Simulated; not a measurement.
# Gd6Li2Ir2, PBE +U: a self-consistent calculation at fixed positions

Program: an electronic-structure code (development build), plane waves with its own PAW datasets. The cell is a known structure type with other elements put in, then strained and with its atoms displaced. It was generated, and needn't be a real material.

## Input

Lengths are in Å, energies in eV and positions fractional. Keys for the starting density, mixing and convergence are left out.

```yaml
crystal:
  lattice:
    - [-0.111228, 3.916524, -0.044032]
    - [6.730283, -2.153869, 0.016604]
    - [3.110621, 0.013149, -9.321425]
  atoms:
    - { symbol: Gd, position: [0.379254, 0.728502, 0.00513] }
    - { symbol: Gd, position: [0.616582, 0.266535, 0.002442] }
    - { symbol: Gd, position: [0.367631, 0.718063, 0.378201] }
    - { symbol: Gd, position: [0.628516, 0.273137, 0.627277] }
    - { symbol: Gd, position: [0.091355, 0.204878, 0.331364] }
    - { symbol: Gd, position: [0.8913, 0.78056, 0.686878] }
    - { symbol: Li, position: [0.027662, 0.062696, 0.855444] }
    - { symbol: Li, position: [0.975168, 0.933228, 0.141343] }
    - { symbol: Ir, position: [0.226541, 0.483062, 0.764243] }
    - { symbol: Ir, position: [0.775373, 0.53285, 0.238281] }
kpoints:
  mp_grid: { grid: [5, 3, 2], shift: [0.0, 0.5, 0.0] }
magnetization:
  spin_polarized: true
scf:
  occupations: { method: fermi_dirac }
hamiltonian:
  pseudopotentials: { kind: paw }
  xc: pbe
  hubbard:
    projectors: all-electron-ortho-atomic
    sites: [{ species: Gd, l: f, u_eff: 3.57 }]
basis:
  ecutwfc: 420
```

## Result

- Free energy: -80275.4447 eV per cell, -8027.5445 eV per atom (its zero depends on the PAW datasets)
- Energy extrapolated to zero smearing: -80275.2904 eV per cell
- Valence electrons: 148
- k-points at the start of the run: 16
- Spin: collinear
- Total spin moment of the cell: about -45.8 μB

Electrons near each atom are the smooth valence density's integral over a sphere (radii in Å: Gd 1.40, Li 1.40, Ir 1.40). The spheres may overlap, only waves up to 11 Å⁻¹ are summed, and the values aren't ionic charges. The spin moments are the program's own, from other spheres that don't overlap.

| Atom | Electrons | Spin moment, μB |
|---|---|---|
| Gd 1 | 15.75 | -7.17 |
| Gd 2 | 15.72 | -7.17 |
| Gd 3 | 15.73 | -7.17 |
| Gd 4 | 15.71 | -7.21 |
| Gd 5 | 15.76 | -7.19 |
| Gd 6 | 15.85 | -7.11 |
| Li 7 | 3.05 | -0.08 |
| Li 8 | 3.10 | -0.06 |
| Ir 9 | 16.03 | 0.13 |
| Ir 10 | 16.01 | 0.14 |

Long-wave Fourier components of the smooth valence density, as its integral over the cell times exp(-iG·r), in electrons:

| h k l | d, Å | Re | Im |
|---|---|---|---|
| 0 0 1 | 9.317 | 1.21 | 0.47 |
| 0 1 0 | 6.321 | -26.6 | 1.71 |
| 0 1 1 | 6.231 | -1.50 | 0.62 |
| 0 0 2 | 4.659 | -17.0 | 1.02 |
| 0 1 -1 | 4.596 | -3.22 | 1.61 |
| 0 1 2 | 4.494 | 14.8 | -2.65 |
| 1 -1 0 | 3.803 | -6.33 | 0.35 |
| 1 0 0 | 3.673 | -6.92 | 0.56 |
| 1 -1 -1 | 3.616 | -12.6 | -0.65 |
| 1 0 1 | 3.557 | -12.9 | -0.06 |
| 1 -1 1 | 3.434 | -5.59 | -1.50 |
| 0 2 1 | 3.332 | -13.8 | 0.88 |
| 1 0 -1 | 3.292 | -9.33 | 0.41 |
| 0 1 -2 | 3.284 | 17.1 | -2.78 |

This state isn't known to be the ground state.
